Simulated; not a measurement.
# PdCrS2, HSE06: a self-consistent calculation at fixed positions

Program: an electronic-structure code (development build), plane waves with its own PAW datasets. The cell is a known structure type with other elements put in, then strained and with its atoms displaced. It was generated, and needn't be a real material.

## Input

Lengths are in Å, energies in eV and positions fractional. Keys for the starting density, mixing and convergence are left out.

```yaml
crystal:
  lattice:
    - [1.728228, 3.029457, -0.017766]
    - [-1.74567, 3.039527, -0.013019]
    - [-1.749608, 0.980013, 7.133587]
  atoms:
    - { symbol: Pd, position: [0.867403, 0.246711, 0.505319], spin: 1.0 }
    - { symbol: Cr, position: [0.325954, 0.353249, 0.971594], spin: 3.0 }
    - { symbol: S, position: [0.973393, 0.100746, 0.833446] }
    - { symbol: S, position: [0.703217, 0.563195, 0.161084] }
kpoints:
  mp_grid: { grid: [4, 4, 2], shift: [0, 0, 0] }
magnetization:
  spin_polarized: true
scf:
  occupations: { method: gaussian, width: 0.0284 }
hamiltonian:
  pseudopotentials: { kind: paw }
  xc: hse06
basis:
  ecutwfc: 420
```

## Result

The hybrid ran on the mesh above. Its free energy and density were then corrected to a 6×6×3 mesh, by adding the change that a PBE run showed between the two meshes.

- Free energy: -12158.9951 eV per cell, -3039.7488 eV per atom (its zero depends on the PAW datasets)
- Valence electrons: 44
- k-points at the start of the run: 20
- Spin: collinear
- Total spin moment of the cell: about 2.6 μB

Electrons near each atom are the smooth valence density's integral over a sphere (radii in Å: Pd 1.40, Cr 1.40, S 1.32). The spheres may overlap, only waves up to 11 Å⁻¹ are summed, and the values aren't ionic charges. The spin moments are the program's own, from other spheres that don't overlap.

| Atom | Electrons | Spin moment, μB |
|---|---|---|
| Pd 1 | 17.06 | -0.19 |
| Cr 2 | 13.76 | 2.62 |
| S 3 | 5.71 | -0.09 |
| S 4 | 5.43 | -0.09 |

Long-wave Fourier components of the smooth valence density, as its integral over the cell times exp(-iG·r), in electrons:

| h k l | d, Å | Re | Im |
|---|---|---|---|
| 0 0 1 | 7.136 | 1.44 | 2.89 |
| 0 0 2 | 3.568 | 19.6 | 2.58 |
| 1 1 0 | 3.009 | 6.85 | -2.99 |
| 0 1 1 | 2.992 | -2.10 | 6.91 |
| 1 0 0 | 2.975 | 5.32 | 3.19 |
| 1 1 1 | 2.912 | -13.8 | 15.5 |
| 0 1 0 | 2.911 | -5.57 | -19.2 |
| 1 0 -1 | 2.901 | -13.7 | -17.1 |
| 1 1 -1 | 2.651 | -8.62 | 11.5 |
| 0 1 2 | 2.629 | -1.22 | -15.2 |
| 1 0 1 | 2.614 | -7.68 | -12.1 |
| 0 1 -1 | 2.472 | -8.10 | 1.58 |
| 1 0 -2 | 2.470 | -1.81 | -0.55 |
| 1 1 2 | 2.464 | -0.45 | 1.31 |

This state isn't known to be the ground state. A hybrid can settle in a wrong state on a partly filled d or f shell, so these values are doubtful.
